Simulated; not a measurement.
# I2O6Li2, r2SCAN: a self-consistent calculation at fixed positions

Program: an electronic-structure code (development build), plane waves with its own PAW datasets. The cell is disordered. It was generated, and needn't be a real material.

## Input

Lengths are in Å, energies in eV and positions fractional. Keys for the starting density, mixing and convergence are left out.

```yaml
crystal:
  lattice:
    - [6.27065, -0.208292, -0.943186]
    - [-1.001939, 4.641645, -0.395302]
    - [0.681041, -1.391825, 5.120438]
  atoms:
    - { symbol: I, position: [0.171233, 0.632149, 0.504284] }
    - { symbol: I, position: [0.633321, 0.235179, 0.496196] }
    - { symbol: O, position: [0.28255, 0.600799, 0.045656] }
    - { symbol: O, position: [0.237801, 0.189296, 0.104032] }
    - { symbol: O, position: [0.044426, 0.079087, 0.46581] }
    - { symbol: O, position: [0.592381, 0.494944, 0.131736] }
    - { symbol: O, position: [0.297379, 0.212236, 0.745049] }
    - { symbol: O, position: [0.814571, 0.788891, 0.564679] }
    - { symbol: Li, position: [0.561782, 0.939131, 0.900859] }
    - { symbol: Li, position: [0.936001, 0.72762, 0.998045] }
kpoints:
  mp_grid: { grid: [3, 4, 4], shift: [0.0, 0.5, 0.5] }
magnetization:
  spin_polarized: false
scf:
  occupations: { method: fermi_dirac }
  lower_state_search: "off"
hamiltonian:
  pseudopotentials: { kind: paw }
  xc: r2scan
basis:
  ecutwfc: 500
```

## Result

- Free energy: -18854.5041 eV per cell, -1885.4504 eV per atom (its zero depends on the PAW datasets)
- Energy extrapolated to zero smearing: -18854.3691 eV per cell
- Valence electrons: 76
- k-points at the start of the run: 24
- Spin: not polarised

Electrons near each atom are the smooth valence density's integral over a sphere (radii in Å: I 1.40, O 0.95, Li 1.40). The spheres may overlap, only waves up to 11 Å⁻¹ are summed, and the values aren't ionic charges.

| Atom | Electrons |
|---|---|
| I 1 | 14.76 |
| I 2 | 14.82 |
| O 3 | 5.28 |
| O 4 | 5.27 |
| O 5 | 5.32 |
| O 6 | 5.29 |
| O 7 | 5.28 |
| O 8 | 5.34 |
| Li 9 | 2.45 |
| Li 10 | 2.42 |

Long-wave Fourier components of the smooth valence density, as the integral over the cell of the density times exp(-iG·r), in electrons:

| h k l | d, Å | Re | Im |
|---|---|---|---|
| 1 0 0 | 6.148 | -2.36 | -9.72 |
| 0 0 1 | 4.968 | -20.2 | -1.13 |
| 0 1 0 | 4.309 | -6.14 | -4.66 |
| 0 1 -1 | 4.092 | -2.19 | -2.42 |
| 1 0 -1 | 4.065 | -7.56 | -7.39 |
| 1 -1 0 | 4.026 | -1.64 | -7.09 |
| 1 0 1 | 3.690 | -6.83 | -5.59 |
| 1 -1 1 | 3.676 | 15.4 | 3.04 |
| 1 1 -1 | 3.189 | -5.72 | -6.83 |
| 1 1 0 | 3.179 | 6.13 | 17.6 |
| 2 0 0 | 3.074 | -13.5 | -18.4 |
| 2 -1 0 | 2.858 | 13.9 | 5.87 |
| 0 1 1 | 2.783 | -3.21 | 6.57 |
| 1 -1 -1 | 2.769 | 11.7 | 4.26 |

This state isn't known to be the ground state.
